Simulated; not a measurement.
# Mg2Ti2O6, PBE +U: a self-consistent calculation at fixed positions

Program: an electronic-structure code (development build), plane waves with its own PAW datasets. The cell is a slab in vacuum. It was generated, and needn't be a real material.

## Input

Lengths are in Å, energies in eV and positions fractional. Keys for the starting density, mixing and convergence are left out.

```yaml
crystal:
  lattice:
    - [5.435825, 0.0, 0.0]
    - [2.255722, -4.432947, 0.0]
    - [0.0, 0.0, 20.83213075]
  atoms:
    - { symbol: Mg, position: [0.218022, 0.841604, 0.51301978], spin: 0.0 }
    - { symbol: Mg, position: [0.989604, 0.460589, 0.45143401], spin: 0.0 }
    - { symbol: Ti, position: [0.609201, 0.150173, 0.55302922], spin: 1.0 }
    - { symbol: Ti, position: [0.59459, 0.163347, 0.40802355], spin: -1.0 }
    - { symbol: O, position: [0.992404, 0.129358, 0.59197645], spin: 0.0 }
    - { symbol: O, position: [0.832465, 0.19215, 0.47136139], spin: 0.0 }
    - { symbol: O, position: [0.926045, 0.667766, 0.52890866], spin: 0.0 }
    - { symbol: O, position: [0.474498, 0.568406, 0.56997457], spin: 0.0 }
    - { symbol: O, position: [0.382697, 0.104832, 0.49273724], spin: 0.0 }
    - { symbol: O, position: [0.30827, 0.592947, 0.4290246], spin: 0.0 }
kpoints:
  mp_grid: { grid: [4, 4, 1], shift: [0.5, 0.0, 0.0] }
magnetization:
  spin_polarized: true
scf:
  occupations: { method: fermi_dirac }
hamiltonian:
  pseudopotentials: { kind: paw }
  xc: pbe
  hubbard:
    projectors: all-electron-ortho-atomic
    sites: [{ species: Ti, l: d, u_eff: 1.87 }]
efield:
  axis: 3
  dipole_correction: true
basis:
  ecutwfc: 420
```

## Result

- Free energy: -12249.3577 eV per cell, -1224.9358 eV per atom (its zero depends on the PAW datasets)
- Energy extrapolated to zero smearing: -12249.3147 eV per cell
- Valence electrons: 80
- k-points at the start of the run: 8
- Spin: collinear
- Total spin moment of the cell: about 0.0 μB

Electrons near each atom are the smooth valence density's integral over a sphere (radii in Å: Mg 1.40, Ti 1.40, O 0.95). The spheres may overlap, only waves up to 11 Å⁻¹ are summed, and the values aren't ionic charges. The spin moments are the program's own, from other spheres that don't overlap.

| Atom | Electrons | Spin moment, μB |
|---|---|---|
| Mg 1 | 9.98 | 0.00 |
| Mg 2 | 9.69 | 0.00 |
| Ti 3 | 11.26 | -0.07 |
| Ti 4 | 11.00 | -0.68 |
| O 5 | 5.34 | 0.84 |
| O 6 | 5.73 | 0.04 |
| O 7 | 5.57 | 0.28 |
| O 8 | 5.59 | 0.19 |
| O 9 | 5.76 | 0.01 |
| O 10 | 5.58 | 0.04 |

Long-wave Fourier components of the smooth valence density, as its integral over the cell times exp(-iG·r), in electrons:

| h k l | d, Å | Re | Im |
|---|---|---|---|
| 0 0 1 | 20.832 | -73.9 | -1.66 |
| 0 0 2 | 10.416 | 57.5 | 2.33 |
| 0 0 3 | 6.944 | -35.9 | -1.67 |
| 0 0 4 | 5.208 | 14.9 | 0.07 |
| 1 0 0 | 4.845 | -3.27 | 1.18 |
| 1 0 1 | 4.719 | 2.27 | 1.31 |
| 1 0 -1 | 4.719 | 2.29 | -2.17 |
| 0 1 0 | 4.433 | 3.98 | -12.2 |
| 1 1 0 | 4.417 | 9.96 | 12.3 |
| 1 0 2 | 4.393 | 0.69 | -3.30 |
| 1 0 -2 | 4.393 | -0.04 | 0.26 |
| 0 1 1 | 4.336 | -5.99 | 12.9 |
| 0 1 -1 | 4.336 | -1.21 | 7.67 |
| 1 1 1 | 4.321 | -3.63 | -7.00 |

This state isn't known to be the ground state.
